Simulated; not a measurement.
# RbTeAg5Se2, r2SCAN: a self-consistent calculation at fixed positions

Program: an electronic-structure code (development build), plane waves with its own PAW datasets. The cell is a known structure type with other elements put in, at an estimated volume. It was generated, and needn't be a real material.

## Input

Lengths are in Å, energies in eV and positions fractional. Keys for the starting density, mixing and convergence are left out.

```yaml
crystal:
  lattice:
    - [4.327349, 0.0, 0.0]
    - [0.0, 4.327349, 0.0]
    - [0.0, 0.0, 11.278178]
  atoms:
    - { symbol: Rb, position: [0.5, 0.5, 0.5] }
    - { symbol: Te, position: [0.5, 0.5, 0.0] }
    - { symbol: Ag, position: [0.0, 0.0, 0.0] }
    - { symbol: Ag, position: [0.0, 0.5, 0.19644] }
    - { symbol: Ag, position: [0.5, 0.0, 0.19644] }
    - { symbol: Ag, position: [0.0, 0.5, 0.80356] }
    - { symbol: Ag, position: [0.5, 0.0, 0.80356] }
    - { symbol: Se, position: [0.0, 0.0, 0.31865] }
    - { symbol: Se, position: [0.0, 0.0, 0.68135] }
kpoints:
  mp_grid: { grid: [4, 4, 2], shift: [0.0, 0.0, 0.5] }
magnetization:
  spin_polarized: false
scf:
  occupations: { method: fermi_dirac }
  lower_state_search: "off"
hamiltonian:
  pseudopotentials: { kind: paw }
  xc: r2scan
basis:
  ecutwfc: 500
```

## Result

- Free energy: -59251.9015 eV per cell, -6583.5446 eV per atom (its zero depends on the PAW datasets)
- Energy extrapolated to zero smearing: -59251.8858 eV per cell
- Valence electrons: 152
- k-points at the start of the run: 6
- Spin: not polarised

Electrons near each atom are the smooth valence density's integral over a sphere (radii in Å: Rb 1.40, Te 1.40, Ag 1.40, Se 1.40). The spheres may overlap, only waves up to 11 Å⁻¹ are summed, and the values aren't ionic charges.

| Atom | Electrons |
|---|---|
| Rb 1 | 7.46 |
| Te 2 | 14.14 |
| Ag 3 | 17.97 |
| Ag 4 | 18.11 |
| Ag 5 | 18.11 |
| Ag 6 | 18.11 |
| Ag 7 | 18.11 |
| Se 8 | 15.18 |
| Se 9 | 15.18 |

Long-wave Fourier components of the smooth valence density, as its integral over the cell times exp(-iG·r), in electrons:

| h k l | d, Å | Re | Im |
|---|---|---|---|
| 0 0 1 | 11.278 | 36.6 | 0.00 |
| 0 0 2 | 5.639 | -33.8 | 0.00 |
| 0 1 0 | 4.327 | 23.8 | 0.00 |
| 1 0 0 | 4.327 | 23.8 | 0.00 |
| 0 1 1 | 4.040 | -1.81 | 0.00 |
| 0 1 -1 | 4.040 | -1.81 | 0.00 |
| 1 0 1 | 4.040 | -1.81 | 0.00 |
| 1 0 -1 | 4.040 | -1.81 | 0.00 |
| 0 0 3 | 3.759 | -4.78 | 0.00 |
| 0 1 2 | 3.433 | -16.9 | 0.00 |
| 0 1 -2 | 3.433 | -16.9 | 0.00 |
| 1 0 2 | 3.433 | -16.9 | 0.00 |
| 1 0 -2 | 3.433 | -16.9 | 0.00 |
| 1 1 0 | 3.060 | -2.57 | 0.00 |

This state isn't known to be the ground state.
